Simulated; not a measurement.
# U2B2N2, LDA: a self-consistent calculation at fixed positions

Program: an electronic-structure code (development build), plane waves with its own PAW datasets. The cell matches entry 1511244 of the Crystallography Open Database, at 1.005 times its volume per atom.

## Input

Lengths are in Å, energies in eV and positions fractional. Keys for the starting density, mixing and convergence are left out.

```yaml
crystal:
  lattice:
    - [3.590795, 0.0, 0.0]
    - [1.795398, -5.923044, 0.0]
    - [0.0, 0.0, -3.330683]
  atoms:
    - { symbol: U, position: [0.1386, 0.7228, 0.75] }
    - { symbol: U, position: [0.8614, 0.2772, 0.25] }
    - { symbol: B, position: [0.4624, 0.0752, 0.75] }
    - { symbol: B, position: [0.5376, 0.9248, 0.25] }
    - { symbol: "N", position: [0.3357, 0.3286, 0.75] }
    - { symbol: "N", position: [0.6643, 0.6714, 0.25] }
kpoints:
  mp_grid: { grid: [5, 3, 5], shift: [0.5, 0.5, 0.5] }
magnetization:
  spin_polarized: true
  magnetic_field: 47.07
scf:
  occupations: { method: gaussian, width: 0.0329 }
hamiltonian:
  pseudopotentials: { kind: paw }
  xc: lda
basis:
  ecutwfc: 420
```

## Result

- Free energy: -28481.2789 eV per cell, -4746.8798 eV per atom (its zero depends on the PAW datasets)
- Energy extrapolated to zero smearing: -28481.2772 eV per cell
- Valence electrons: 44
- k-points at the start of the run: 24
- Spin: collinear
- Total spin moment of the cell: about 0.2 μB

Electrons near each atom are the smooth valence density's integral over a sphere (radii in Å: U 1.40, B 1.15, N 1.02). The spheres may overlap, only waves up to 11 Å⁻¹ are summed, and the values aren't ionic charges. The spin moments are the program's own, from other spheres that don't overlap.

| Atom | Electrons | Spin moment, μB |
|---|---|---|
| U 1 | 11.09 | 0.09 |
| U 2 | 11.09 | 0.09 |
| B 3 | 3.49 | 0.00 |
| B 4 | 3.49 | 0.00 |
| N 5 | 5.11 | 0.00 |
| N 6 | 5.11 | 0.00 |

Long-wave Fourier components of the smooth valence density, as the integral over the cell of the density times exp(-iG·r), in electrons:

| h k l | d, Å | Re | Im |
|---|---|---|---|
| 0 1 0 | 5.923 | -3.51 | 0.00 |
| 1 1 0 | 3.436 | 1.68 | 0.00 |
| 1 0 0 | 3.436 | 1.68 | 0.00 |
| 0 2 0 | 2.962 | -11.9 | 0.00 |
| 0 1 1 | 2.903 | -3.16 | 0.00 |
| 0 1 -1 | 2.903 | 3.16 | 0.00 |
| 1 2 0 | 2.657 | -3.06 | 0.00 |
| 1 -1 0 | 2.657 | -3.06 | 0.00 |
| 1 0 1 | 2.392 | 10.2 | 0.00 |
| 1 0 -1 | 2.392 | -10.2 | 0.00 |
| 1 1 1 | 2.392 | -10.2 | 0.00 |
| 1 1 -1 | 2.392 | 10.2 | 0.00 |
| 0 2 1 | 2.213 | -1.12 | 0.00 |
| 0 2 -1 | 2.213 | 1.12 | 0.00 |

This state isn't known to be the ground state. An open f shell has many self-consistent states, and a run often ends in a higher one.
